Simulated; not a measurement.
# Lu3Pd3Tl3, PBE: a self-consistent calculation at fixed positions

Program: an electronic-structure code (development build), plane waves with its own PAW datasets. The cell is disordered. It was generated, and needn't be a real material.

## Input

Lengths are in Å, energies in eV and positions fractional. Keys for the starting density, mixing and convergence are left out.

```yaml
crystal:
  lattice:
    - [7.413898, -0.310023, -1.493578]
    - [0.491409, 5.573733, -0.262748]
    - [0.324756, 1.519728, 4.932572]
  atoms:
    - { symbol: Lu, position: [0.311721, 0.540778, 0.457007] }
    - { symbol: Lu, position: [0.927326, 0.880089, 0.285697] }
    - { symbol: Lu, position: [0.055102, 0.561874, 0.900437] }
    - { symbol: Pd, position: [0.261098, 0.074962, 0.103629] }
    - { symbol: Tl, position: [0.560228, 0.752175, 0.943939] }
    - { symbol: Tl, position: [0.924416, 0.136586, 0.714065] }
    - { symbol: Tl, position: [0.256842, 0.004685, 0.622446] }
    - { symbol: Pd, position: [0.699403, 0.54701, 0.591125] }
    - { symbol: Pd, position: [0.56884, 0.239581, 0.263848] }
kpoints:
  mp_grid: { grid: [3, 4, 4], shift: [0.0, 0.5, 0.5] }
magnetization:
  spin_polarized: false
scf:
  occupations: { method: cold, width: 0.0312 }
  lower_state_search: "off"
hamiltonian:
  pseudopotentials: { kind: paw }
  xc: pbe
basis:
  ecutwfc: 420
```

## Result

- Free energy: -99447.6990 eV per cell, -11049.7443 eV per atom (its zero depends on the PAW datasets)
- Energy extrapolated to zero smearing: -99447.6996 eV per cell
- Valence electrons: 168
- k-points at the start of the run: 24
- Spin: not polarised

Electrons near each atom are the smooth valence density's integral over a sphere (radii in Å: Lu 1.40, Pd 1.40, Tl 1.40). The spheres may overlap, only waves up to 11 Å⁻¹ are summed, and the values aren't ionic charges.

| Atom | Electrons |
|---|---|
| Lu 1 | 22.90 |
| Lu 2 | 22.94 |
| Lu 3 | 22.94 |
| Pd 4 | 17.40 |
| Tl 5 | 11.35 |
| Tl 6 | 11.54 |
| Tl 7 | 11.68 |
| Pd 8 | 17.28 |
| Pd 9 | 17.13 |

Long-wave Fourier components of the smooth valence density, as its integral over the cell times exp(-iG·r), in electrons:

| h k l | d, Å | Re | Im |
|---|---|---|---|
| 1 0 0 | 7.463 | 11.3 | -14.9 |
| 0 1 0 | 5.395 | -7.86 | 12.7 |
| 0 0 1 | 4.940 | -10.1 | -9.78 |
| 1 1 0 | 4.580 | 7.00 | 14.1 |
| 1 0 -1 | 4.456 | 14.6 | -15.8 |
| 0 1 1 | 4.243 | 7.83 | -22.7 |
| 1 -1 0 | 4.190 | 14.0 | -16.1 |
| 1 0 1 | 3.849 | 11.6 | 6.89 |
| 1 -1 -1 | 3.791 | -3.04 | 13.9 |
| 2 0 0 | 3.732 | -0.01 | 1.56 |
| 1 1 1 | 3.594 | 3.71 | -20.0 |
| 0 1 -1 | 3.243 | 18.0 | 22.0 |
| 2 0 -1 | 3.233 | 13.6 | -18.5 |
| 2 1 0 | 3.213 | -2.93 | 27.5 |

This state isn't known to be the ground state.
